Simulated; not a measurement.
# Mn2As2Eu2, PBEsol: a self-consistent calculation at fixed positions

Program: an electronic-structure code (development build), plane waves with its own PAW datasets. The cell is disordered. It was generated, and needn't be a real material.

## Input

Lengths are in Å, energies in eV and positions fractional. Keys for the starting density, mixing and convergence are left out.

```yaml
crystal:
  lattice:
    - [5.404303, 0.197633, 0.317288]
    - [0.373585, 5.957038, 0.414512]
    - [-0.049347, 0.372426, 5.384167]
  atoms:
    - { symbol: Mn, position: [0.152836, 0.429235, 0.945419] }
    - { symbol: Mn, position: [0.809362, 0.013126, 0.631254] }
    - { symbol: As, position: [0.522769, 0.917353, 0.050478] }
    - { symbol: As, position: [0.176365, 0.711097, 0.495713] }
    - { symbol: Eu, position: [0.293968, 0.204279, 0.448795] }
    - { symbol: Eu, position: [0.665706, 0.52424, 0.732692] }
kpoints:
  mp_grid: { grid: [4, 3, 4], shift: [0.0, 0.0, 0.5] }
magnetization:
  spin_polarized: false
scf:
  occupations: { method: fermi_dirac, width: 0.0656 }
  lower_state_search: "off"
hamiltonian:
  pseudopotentials: { kind: paw }
  xc: pbesol
basis:
  ecutwfc: 420
```

## Result

- Free energy: -34673.9662 eV per cell, -5778.9944 eV per atom (its zero depends on the PAW datasets)
- Energy extrapolated to zero smearing: -34673.4997 eV per cell
- Valence electrons: 94
- k-points at the start of the run: 24
- Spin: not polarised

Electrons near each atom are the smooth valence density's integral over a sphere (radii in Å: Mn 1.40, As 1.40, Eu 1.40). The spheres may overlap, only waves up to 11 Å⁻¹ are summed, and the values aren't ionic charges.

| Atom | Electrons |
|---|---|
| Mn 1 | 14.04 |
| Mn 2 | 14.08 |
| As 3 | 13.72 |
| As 4 | 13.91 |
| Eu 5 | 14.76 |
| Eu 6 | 14.75 |

Long-wave Fourier components of the smooth valence density, as its integral over the cell times exp(-iG·r), in electrons:

| h k l | d, Å | Re | Im |
|---|---|---|---|
| 0 1 0 | 5.899 | -0.33 | 1.18 |
| 1 0 0 | 5.385 | -5.36 | -9.72 |
| 0 0 1 | 5.342 | -11.6 | 19.0 |
| 0 1 1 | 4.250 | -8.69 | -10.5 |
| 1 1 0 | 4.183 | -15.0 | 8.98 |
| 1 0 1 | 3.867 | -27.0 | 8.88 |
| 1 -1 0 | 3.798 | -1.90 | 12.4 |
| 1 0 -1 | 3.722 | 8.87 | 0.74 |
| 0 1 -1 | 3.721 | -6.74 | 10.7 |
| 1 1 1 | 3.512 | -21.2 | -0.72 |
| 1 -1 -1 | 3.185 | -6.87 | 9.13 |
| 1 1 -1 | 3.112 | -19.0 | -20.5 |
| 1 -1 1 | 3.014 | -12.7 | 24.4 |
| 0 2 0 | 2.949 | 13.9 | 2.18 |

This state isn't known to be the ground state.
